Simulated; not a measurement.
# SrAs2Cu4, a composed functional: a self-consistent calculation at fixed positions

Program: an electronic-structure code (development build), plane waves with its own PAW datasets. The cell is strained, with displaced atoms. It was generated, and needn't be a real material.

## Input

Lengths are in Å, energies in eV and positions fractional. Keys for the starting density, mixing and convergence are left out.

```yaml
crystal:
  lattice:
    - [2.093694, 3.666953, -0.029235]
    - [-2.153364, 3.701403, 0.029805]
    - [-0.089921, -2.455506, 8.355885]
  atoms:
    - { symbol: Sr, position: [0.997208, 0.992662, 0.995354] }
    - { symbol: As, position: [0.278935, 0.243971, 0.739556] }
    - { symbol: As, position: [0.752113, 0.769788, 0.253671] }
    - { symbol: Cu, position: [0.15407, 0.121134, 0.429523] }
    - { symbol: Cu, position: [0.861255, 0.910893, 0.572086] }
    - { symbol: Cu, position: [0.46237, 0.436478, 0.317845] }
    - { symbol: Cu, position: [0.590182, 0.556181, 0.676679] }
kpoints:
  mp_grid: { grid: [5, 5, 2], shift: [0.0, 0.0, 0.0] }
magnetization:
  spin_polarized: false
scf:
  occupations: { method: fermi_dirac }
  lower_state_search: "off"
hamiltonian:
  pseudopotentials: { kind: paw }
  xc: { exchange: slater, correlation: none }
basis:
  ecutwfc: 420
```

## Result

- Free energy: -38680.4870 eV per cell, -5525.7839 eV per atom (its zero depends on the PAW datasets)
- Energy extrapolated to zero smearing: -38680.4521 eV per cell
- Valence electrons: 116
- k-points at the start of the run: 26
- Spin: not polarised

Electrons near each atom are the smooth valence density's integral over a sphere (radii in Å: Sr 1.40, As 1.40, Cu 1.40). The spheres may overlap, only waves up to 11 Å⁻¹ are summed, and the values aren't ionic charges.

| Atom | Electrons |
|---|---|
| Sr 1 | 8.01 |
| As 2 | 14.16 |
| As 3 | 14.11 |
| Cu 4 | 18.51 |
| Cu 5 | 18.52 |
| Cu 6 | 18.58 |
| Cu 7 | 18.60 |

Long-wave Fourier components of the smooth valence density, as its integral over the cell times exp(-iG·r), in electrons:

| h k l | d, Å | Re | Im |
|---|---|---|---|
| 0 0 1 | 8.354 | -41.1 | 0.12 |
| 0 0 2 | 4.177 | -17.8 | -1.56 |
| 0 1 0 | 3.677 | 2.95 | -3.00 |
| 1 1 -1 | 3.645 | -8.77 | 2.73 |
| 1 0 0 | 3.603 | -5.82 | 4.12 |
| 1 1 0 | 3.534 | 5.16 | 0.37 |
| 0 1 -1 | 3.530 | -7.70 | 2.98 |
| 1 0 -1 | 3.529 | 0.25 | -1.41 |
| 0 1 1 | 3.222 | -1.32 | 3.10 |
| 1 1 -2 | 3.176 | 4.79 | -1.00 |
| 1 0 1 | 3.124 | 0.19 | -0.13 |
| 1 0 -2 | 2.986 | 8.80 | -1.99 |
| 1 1 1 | 2.968 | 2.50 | 1.04 |
| 0 1 -2 | 2.946 | 13.8 | -0.20 |

This state isn't known to be the ground state.
